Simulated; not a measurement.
# EuAg4In8, PBE: a self-consistent calculation at fixed positions

Program: an electronic-structure code (development build), plane waves with its own PAW datasets. The cell is strained, with displaced atoms. It was generated, and needn't be a real material.

## Input

Lengths are in Å, energies in eV and positions fractional. Keys for the starting density, mixing and convergence are left out.

```yaml
crystal:
  lattice:
    - [0.023326, -0.007594, 5.799652]
    - [4.894683, -4.866302, 2.926163]
    - [5.021005, 5.015951, -2.886426]
  atoms:
    - { symbol: Eu, position: [0.058379, 0.005321, 0.990723] }
    - { symbol: Ag, position: [0.522778, 0.064017, 0.521146] }
    - { symbol: Ag, position: [0.486557, 0.492572, 0.998377] }
    - { symbol: Ag, position: [0.995307, 0.991503, 0.478547] }
    - { symbol: Ag, position: [0.016409, 0.536374, 0.011539] }
    - { symbol: In, position: [0.020385, 0.29342, 0.35104] }
    - { symbol: In, position: [0.381664, 0.625733, 0.375182] }
    - { symbol: In, position: [0.011458, 0.596316, 0.630449] }
    - { symbol: In, position: [0.669719, 0.353601, 0.673258] }
    - { symbol: In, position: [0.568901, 0.753558, 0.789705] }
    - { symbol: In, position: [0.27801, 0.225582, 0.771356] }
    - { symbol: In, position: [0.563117, 0.198158, 0.170422] }
    - { symbol: In, position: [0.751939, 0.761163, 0.267323] }
kpoints:
  mp_grid: { grid: [4, 3, 3], shift: [0.5, 0.0, 0.0] }
magnetization:
  spin_polarized: false
scf:
  occupations: { method: fermi_dirac }
  lower_state_search: "off"
hamiltonian:
  pseudopotentials: { kind: paw }
  xc: pbe
basis:
  ecutwfc: 420
```

## Result

- Free energy: -83903.5877 eV per cell, -6454.1221 eV per atom (its zero depends on the PAW datasets)
- Energy extrapolated to zero smearing: -83903.0972 eV per cell
- Valence electrons: 197
- k-points at the start of the run: 18
- Spin: not polarised

Electrons near each atom are the smooth valence density's integral over a sphere (radii in Å: Eu 1.40, Ag 1.40, In 1.40). The spheres may overlap, only waves up to 11 Å⁻¹ are summed, and the values aren't ionic charges.

| Atom | Electrons |
|---|---|
| Eu 1 | 14.71 |
| Ag 2 | 18.21 |
| Ag 3 | 18.21 |
| Ag 4 | 18.19 |
| Ag 5 | 18.18 |
| In 6 | 11.61 |
| In 7 | 11.48 |
| In 8 | 11.56 |
| In 9 | 11.61 |
| In 10 | 11.55 |
| In 11 | 11.64 |
| In 12 | 11.61 |
| In 13 | 11.54 |

Long-wave Fourier components of the smooth valence density, as its integral over the cell times exp(-iG·r), in electrons:

| h k l | d, Å | Re | Im |
|---|---|---|---|
| 0 0 1 | 7.103 | -4.40 | 1.98 |
| 0 1 0 | 6.891 | -7.20 | -8.07 |
| 1 1 0 | 5.023 | -0.77 | 8.99 |
| 1 1 -1 | 5.006 | -1.52 | 5.34 |
| 1 0 0 | 4.994 | -0.15 | 3.48 |
| 1 0 -1 | 4.988 | -6.55 | -0.66 |
| 0 1 1 | 4.956 | -28.8 | -0.93 |
| 0 1 -1 | 4.936 | -35.2 | 8.37 |
| 1 1 1 | 3.558 | 10.3 | -8.95 |
| 0 0 2 | 3.551 | 28.9 | 1.79 |
| 1 0 1 | 3.544 | 4.62 | -13.1 |
| 1 1 -2 | 3.540 | 3.18 | 5.38 |
| 1 0 -2 | 3.537 | 7.17 | -18.8 |
| 1 2 0 | 3.507 | 11.0 | -5.51 |

This state isn't known to be the ground state.
